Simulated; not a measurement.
# Na2N4P2, PBE: a self-consistent calculation at fixed positions

Program: an electronic-structure code (development build), plane waves with its own PAW datasets. The cell is strained, with displaced atoms. It was generated, and needn't be a real material.

## Input

Lengths are in Å, energies in eV and positions fractional. Keys for the starting density, mixing and convergence are left out.

```yaml
crystal:
  lattice:
    - [-2.484202, 2.622119, 3.585868]
    - [2.559052, -2.53544, 3.577437]
    - [2.500733, 2.55197, -3.524088]
  atoms:
    - { symbol: Na, position: [0.497708, 0.479577, 0.990345] }
    - { symbol: Na, position: [0.229114, 0.729137, 0.487116] }
    - { symbol: "N", position: [0.362087, 0.239538, 0.363894] }
    - { symbol: "N", position: [0.74158, 0.122657, 0.140873] }
    - { symbol: "N", position: [0.866447, 0.008163, 0.613584] }
    - { symbol: "N", position: [0.018351, 0.62537, 0.878751] }
    - { symbol: P, position: [0.98978, 0.995255, 0.010963] }
    - { symbol: P, position: [0.757182, 0.245933, 0.507291] }
kpoints:
  mp_grid: { grid: [4, 4, 5], shift: [0.0, 0.5, 0.0] }
magnetization:
  spin_polarized: false
scf:
  occupations: { method: fermi_dirac }
  lower_state_search: "off"
hamiltonian:
  pseudopotentials: { kind: paw }
  xc: pbe
basis:
  ecutwfc: 420
```

## Result

- Free energy: -6024.1665 eV per cell, -753.0208 eV per atom (its zero depends on the PAW datasets)
- Energy extrapolated to zero smearing: -6024.1665 eV per cell
- Valence electrons: 48
- k-points at the start of the run: 40
- Spin: not polarised

Electrons near each atom are the smooth valence density's integral over a sphere (radii in Å: Na 1.40, N 1.02, P 1.39). The spheres may overlap, only waves up to 11 Å⁻¹ are summed, and the values aren't ionic charges.

| Atom | Electrons |
|---|---|
| Na 1 | 8.39 |
| Na 2 | 8.38 |
| N 3 | 5.14 |
| N 4 | 5.35 |
| N 5 | 5.25 |
| N 6 | 5.17 |
| P 7 | 6.76 |
| P 8 | 7.54 |

Long-wave Fourier components of the smooth valence density, as the integral over the cell of the density times exp(-iG·r), in electrons:

| h k l | d, Å | Re | Im |
|---|---|---|---|
| 1 0 0 | 4.242 | 0.38 | -1.03 |
| 0 1 0 | 4.173 | -1.10 | -0.54 |
| 0 1 -1 | 4.146 | -0.88 | 0.04 |
| 1 0 -1 | 4.092 | -1.82 | 0.60 |
| 0 0 1 | 3.628 | -0.26 | -0.97 |
| 1 -1 0 | 3.606 | -0.70 | 0.01 |
| 1 1 -1 | 3.580 | -0.20 | -0.51 |
| 1 1 0 | 2.590 | 14.1 | 11.4 |
| 1 -1 1 | 2.586 | 8.18 | -0.80 |
| 2 0 -1 | 2.543 | 14.5 | -8.44 |
| 0 2 -1 | 2.538 | 14.1 | -5.19 |
| 1 -1 -1 | 2.529 | 8.39 | -1.70 |
| 1 1 -2 | 2.509 | 14.0 | 9.02 |
| 1 0 1 | 2.217 | -5.36 | 9.89 |

This state isn't known to be the ground state.
